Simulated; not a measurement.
# SH, r2SCAN: a self-consistent calculation at fixed positions

Program: an electronic-structure code (development build), plane waves with its own PAW datasets. The system is an isolated atom, molecule or cluster in a periodic box.

## Input

Lengths are in Å, energies in eV and positions fractional. Keys for the starting density, mixing and convergence are left out.

```yaml
crystal:
  lattice:
    - [11.843301, 0.0, 0.0]
    - [0.0, 10.87932, 0.0]
    - [0.0, 0.0, 11.098782]
  atoms:
    - { symbol: S, position: [0.443443795, 0.491640436, 0.511439852], spin: 1.0 }
    - { symbol: H, position: [0.556556205, 0.508359564, 0.488560148], spin: 0.0 }
kpoints:
  mp_grid: { grid: [1, 1, 1], shift: [0.0, 0.0, 0.0] }
magnetization:
  spin_polarized: true
scf:
  occupations: { method: fermi_dirac, width: 0.0556 }
hamiltonian:
  pseudopotentials: { kind: paw }
  xc: r2scan
basis:
  ecutwfc: 500
```

## Result

- Free energy: -920.3044 eV per cell, -460.1522 eV per atom (its zero depends on the PAW datasets)
- Energy extrapolated to zero smearing: -920.3043 eV per cell
- Valence electrons: 7
- k-points at the start of the run: 1
- Spin: collinear
- Total spin moment of the cell: about 1.0 μB

Electrons near each atom are the smooth valence density's integral over a sphere (radii in Å: S 1.32, H 0.66). The spheres may overlap, only waves up to 11 Å⁻¹ are summed, and the values aren't ionic charges. The spin moments are the program's own, from other spheres that don't overlap.

| Atom | Electrons | Spin moment, μB |
|---|---|---|
| S 1 | 5.14 | 0.14 |
| H 2 | 0.73 | -0.01 |

Long-wave Fourier components of the smooth valence density, as its integral over the cell times exp(-iG·r), in electrons:

| h k l | d, Å | Re | Im |
|---|---|---|---|
| 1 0 0 | 11.843 | -6.24 | -1.72 |
| 0 0 1 | 11.099 | -6.54 | 0.35 |
| 0 1 0 | 10.879 | -6.55 | -0.26 |
| 1 0 1 | 8.098 | 5.98 | 1.28 |
| 1 0 -1 | 8.098 | 5.69 | 1.89 |
| 1 1 0 | 8.012 | 5.73 | 1.81 |
| 1 -1 0 | 8.012 | 5.97 | 1.37 |
| 0 1 1 | 7.769 | 6.07 | -0.09 |
| 0 1 -1 | 7.769 | 6.18 | 0.57 |
| 1 1 1 | 6.496 | -5.45 | -1.37 |
| 1 1 -1 | 6.496 | -5.27 | -1.99 |
| 1 -1 1 | 6.496 | -5.77 | -0.99 |
| 1 -1 -1 | 6.496 | -5.40 | -1.53 |
| 2 0 0 | 5.922 | 4.36 | 2.69 |

This state isn't known to be the ground state.
